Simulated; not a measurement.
# Yb4Mg2Se8, r2SCAN: a self-consistent calculation at fixed positions

Program: an electronic-structure code (development build), plane waves with its own PAW datasets. The cell is a known structure type with other elements put in, at an estimated volume. It was generated, and needn't be a real material.

## Input

Lengths are in Å, energies in eV and positions fractional. Keys for the starting density, mixing and convergence are left out.

```yaml
crystal:
  lattice:
    - [0.0, 5.7495, 5.7495]
    - [5.7495, 0.0, 5.7495]
    - [5.7495, 5.7495, 0.0]
  atoms:
    - { symbol: Yb, position: [0.625, 0.625, 0.625] }
    - { symbol: Yb, position: [0.125, 0.625, 0.625] }
    - { symbol: Yb, position: [0.625, 0.625, 0.125] }
    - { symbol: Yb, position: [0.625, 0.125, 0.625] }
    - { symbol: Mg, position: [0.0, 0.0, 0.0] }
    - { symbol: Mg, position: [0.25, 0.25, 0.25] }
    - { symbol: Se, position: [0.377, 0.377, 0.377] }
    - { symbol: Se, position: [0.381, 0.873, 0.873] }
    - { symbol: Se, position: [0.377, 0.377, 0.869] }
    - { symbol: Se, position: [0.873, 0.381, 0.873] }
    - { symbol: Se, position: [0.869, 0.377, 0.377] }
    - { symbol: Se, position: [0.873, 0.873, 0.873] }
    - { symbol: Se, position: [0.377, 0.869, 0.377] }
    - { symbol: Se, position: [0.873, 0.873, 0.381] }
kpoints:
  mp_grid: { grid: [3, 3, 3], shift: [0.0, 0.0, 0.0] }
magnetization:
  spin_polarized: false
scf:
  occupations: { method: fermi_dirac, width: 0.0749 }
  lower_state_search: standard
hamiltonian:
  pseudopotentials: { kind: paw }
  xc: r2scan
basis:
  ecutwfc: 500
```

## Result

- Free energy: -102924.9224 eV per cell, -7351.7802 eV per atom (its zero depends on the PAW datasets)
- Energy extrapolated to zero smearing: -102924.7358 eV per cell
- Valence electrons: 244
- k-points at the start of the run: 4
- Spin: not polarised

Electrons near each atom are the smooth valence density's integral over a sphere (radii in Å: Yb 1.40, Mg 1.40, Se 1.40). The spheres may overlap, only waves up to 11 Å⁻¹ are summed, and the values aren't ionic charges.

| Atom | Electrons |
|---|---|
| Yb 1 | 21.92 |
| Yb 2 | 21.92 |
| Yb 3 | 21.92 |
| Yb 4 | 21.92 |
| Mg 5 | 9.00 |
| Mg 6 | 9.00 |
| Se 7 | 15.14 |
| Se 8 | 15.14 |
| Se 9 | 15.14 |
| Se 10 | 15.14 |
| Se 11 | 15.14 |
| Se 12 | 15.14 |
| Se 13 | 15.14 |
| Se 14 | 15.14 |

Long-wave Fourier components of the smooth valence density, as its integral over the cell times exp(-iG·r), in electrons:

| h k l | d, Å | Re | Im |
|---|---|---|---|
| 0 0 1 | 6.639 | -23.2 | 23.2 |
| 0 1 0 | 6.639 | -23.2 | 23.2 |
| 1 0 0 | 6.639 | -23.2 | 23.2 |
| 1 1 1 | 6.639 | -23.2 | -23.2 |
| 1 2 1 | 4.066 | 15.7 | 0.00 |
| 2 1 1 | 4.066 | 15.7 | 0.00 |
| 0 1 -1 | 4.066 | 15.7 | 0.00 |
| 1 0 -1 | 4.066 | 15.7 | 0.00 |
| 1 1 2 | 4.066 | 15.7 | 0.00 |
| 1 -1 0 | 4.066 | 15.7 | 0.00 |
| 0 1 2 | 3.467 | 32.0 | 32.0 |
| 0 2 1 | 3.467 | 32.0 | 32.0 |
| 1 0 2 | 3.467 | 32.0 | 32.0 |
| 1 1 -1 | 3.467 | 32.0 | -32.0 |

This state isn't known to be the ground state.
